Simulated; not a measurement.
# Lu4Rh7, PBEsol: a self-consistent calculation at fixed positions

Program: an electronic-structure code (development build), plane waves with its own PAW datasets. The cell is a crystal's, with a point defect. It was generated, and needn't be a real material.

## Input

Lengths are in Å, energies in eV and positions fractional. Keys for the starting density, mixing and convergence are left out.

```yaml
crystal:
  lattice:
    - [-3.77948, -0.028339, 3.719168]
    - [3.795475, -0.122101, 3.735164]
    - [-0.093762, 7.726812, -0.15044]
  atoms:
    - { symbol: Lu, position: [0.030094, 0.986658, 0.972941] }
    - { symbol: Lu, position: [0.505497, 0.51988, 0.50516] }
    - { symbol: Lu, position: [0.020121, 0.499502, 0.244438] }
    - { symbol: Lu, position: [0.46215, 0.062408, 0.730849] }
    - { symbol: Rh, position: [0.942285, 0.261694, 0.608668] }
    - { symbol: Rh, position: [0.458634, 0.706254, 0.151377] }
    - { symbol: Rh, position: [0.271165, 0.549713, 0.897681] }
    - { symbol: Rh, position: [0.709785, 0.9995, 0.361611] }
    - { symbol: Rh, position: [0.242085, 0.972342, 0.387303] }
    - { symbol: Rh, position: [0.800383, 0.514315, 0.860076] }
    - { symbol: Rh, position: [0.465775, 0.27763, 0.130191] }
kpoints:
  mp_grid: { grid: [4, 4, 3], shift: [0.0, 0.0, 0.5] }
magnetization:
  spin_polarized: false
scf:
  occupations: { method: fermi_dirac }
  lower_state_search: "off"
hamiltonian:
  pseudopotentials: { kind: paw }
  xc: pbesol
basis:
  ecutwfc: 420
```

## Result

- Free energy: -102819.4905 eV per cell, -9347.2264 eV per atom (its zero depends on the PAW datasets)
- Energy extrapolated to zero smearing: -102819.2872 eV per cell
- Valence electrons: 219
- k-points at the start of the run: 26
- Spin: not polarised

Electrons near each atom are the smooth valence density's integral over a sphere (radii in Å: Lu 1.40, Rh 1.40). The spheres may overlap, only waves up to 11 Å⁻¹ are summed, and the values aren't ionic charges.

| Atom | Electrons |
|---|---|
| Lu 1 | 22.89 |
| Lu 2 | 22.91 |
| Lu 3 | 22.95 |
| Lu 4 | 22.90 |
| Rh 5 | 16.26 |
| Rh 6 | 16.73 |
| Rh 7 | 16.50 |
| Rh 8 | 16.29 |
| Rh 9 | 16.29 |
| Rh 10 | 16.25 |
| Rh 11 | 16.43 |

Long-wave Fourier components of the smooth valence density, as the integral over the cell of the density times exp(-iG·r), in electrons:

| h k l | d, Å | Re | Im |
|---|---|---|---|
| 0 0 1 | 7.721 | 5.87 | -10.6 |
| 0 1 0 | 5.320 | -8.57 | -10.3 |
| 1 0 0 | 5.302 | -14.8 | -13.9 |
| 0 1 -1 | 4.477 | -18.5 | 2.53 |
| 1 0 -1 | 4.393 | 25.6 | -7.95 |
| 1 0 1 | 4.348 | 13.8 | -17.0 |
| 0 1 1 | 4.291 | 11.3 | 20.0 |
| 0 0 2 | 3.860 | -1.86 | 11.8 |
| 1 -1 0 | 3.787 | -7.11 | -0.28 |
| 1 1 0 | 3.725 | 9.47 | -10.2 |
| 1 -1 1 | 3.433 | 18.9 | -10.3 |
| 1 1 -1 | 3.408 | -7.60 | 13.1 |
| 1 -1 -1 | 3.367 | -4.97 | -10.8 |
| 1 1 1 | 3.304 | 13.2 | 15.8 |

This state isn't known to be the ground state.
